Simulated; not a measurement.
# Ba2Zr2F12, PBE: a self-consistent calculation at fixed positions

Program: an electronic-structure code (development build), plane waves with its own PAW datasets. The cell is a slab in vacuum. It was generated, and needn't be a real material.

## Input

Lengths are in Å, energies in eV and positions fractional. Keys for the starting density, mixing and convergence are left out.

```yaml
crystal:
  lattice:
    - [8.594702, 0.0, 0.0]
    - [-2.191737, -6.899596, 0.0]
    - [0.0, 0.0, 14.319175]
  atoms:
    - { symbol: Ba, position: [0.189179, 0.385964, 0.281943] }
    - { symbol: Ba, position: [0.404095, 0.787067, 0.087401] }
    - { symbol: Zr, position: [0.670388, 0.37914, 0.261065] }
    - { symbol: Zr, position: [0.924317, 0.803083, 0.108027] }
    - { symbol: F, position: [0.758785, 0.488867, 0.116935] }
    - { symbol: F, position: [0.958867, 0.08589, 0.009203] }
    - { symbol: F, position: [0.826821, 0.691746, 0.248888] }
    - { symbol: F, position: [0.155097, 0.952683, 0.066053] }
    - { symbol: F, position: [0.368128, 0.816144, 0.288323] }
    - { symbol: F, position: [0.725072, 0.85776, 0.093021] }
    - { symbol: F, position: [0.009362, 0.032963, 0.206638] }
    - { symbol: F, position: [0.089256, 0.659813, 0.164894] }
    - { symbol: F, position: [0.221188, 0.36689, 0.096772] }
    - { symbol: F, position: [0.863476, 0.32018, 0.283304] }
    - { symbol: F, position: [0.593499, 0.168653, 0.163985] }
    - { symbol: F, position: [0.51005, 0.515374, 0.20357] }
kpoints:
  mp_grid: { grid: [3, 3, 1], shift: [0.5, 0.5, 0.0] }
magnetization:
  spin_polarized: false
scf:
  occupations: { method: fermi_dirac }
  lower_state_search: "off"
hamiltonian:
  pseudopotentials: { kind: paw }
  xc: pbe
basis:
  ecutwfc: 420
```

## Result

- Free energy: -29983.3058 eV per cell, -1873.9566 eV per atom (its zero depends on the PAW datasets)
- Energy extrapolated to zero smearing: -29983.2301 eV per cell
- Valence electrons: 128
- k-points at the start of the run: 5
- Spin: not polarised

Electrons near each atom are the smooth valence density's integral over a sphere (radii in Å: Ba 1.40, Zr 1.40, F 0.96). The spheres may overlap, only waves up to 11 Å⁻¹ are summed, and the values aren't ionic charges.

| Atom | Electrons |
|---|---|
| Ba 1 | 7.27 |
| Ba 2 | 7.26 |
| Zr 3 | 10.21 |
| Zr 4 | 10.16 |
| F 5 | 6.68 |
| F 6 | 6.56 |
| F 7 | 6.68 |
| F 8 | 6.70 |
| F 9 | 6.61 |
| F 10 | 6.77 |
| F 11 | 6.67 |
| F 12 | 6.70 |
| F 13 | 6.60 |
| F 14 | 6.76 |
| F 15 | 6.66 |
| F 16 | 6.68 |

Long-wave Fourier components of the smooth valence density, as the integral over the cell of the density times exp(-iG·r), in electrons:

| h k l | d, Å | Re | Im |
|---|---|---|---|
| 0 0 1 | 14.319 | 52.6 | -94.2 |
| 1 0 0 | 8.191 | 15.1 | 10.6 |
| 0 0 2 | 7.160 | -31.6 | -51.4 |
| 1 0 1 | 7.110 | 22.6 | -3.22 |
| 1 0 -1 | 7.110 | 1.55 | 8.31 |
| 0 1 0 | 6.900 | -5.24 | 8.76 |
| 1 -1 0 | 6.300 | 8.91 | -7.33 |
| 0 1 1 | 6.216 | 15.8 | 25.3 |
| 0 1 -1 | 6.216 | 6.94 | -2.58 |
| 1 -1 1 | 5.766 | 4.31 | -3.64 |
| 1 -1 -1 | 5.766 | 23.9 | -1.62 |
| 1 0 2 | 5.391 | 11.8 | -16.7 |
| 1 0 -2 | 5.391 | 1.86 | -3.35 |
| 0 1 2 | 4.968 | 38.8 | 2.23 |

This state isn't known to be the ground state.
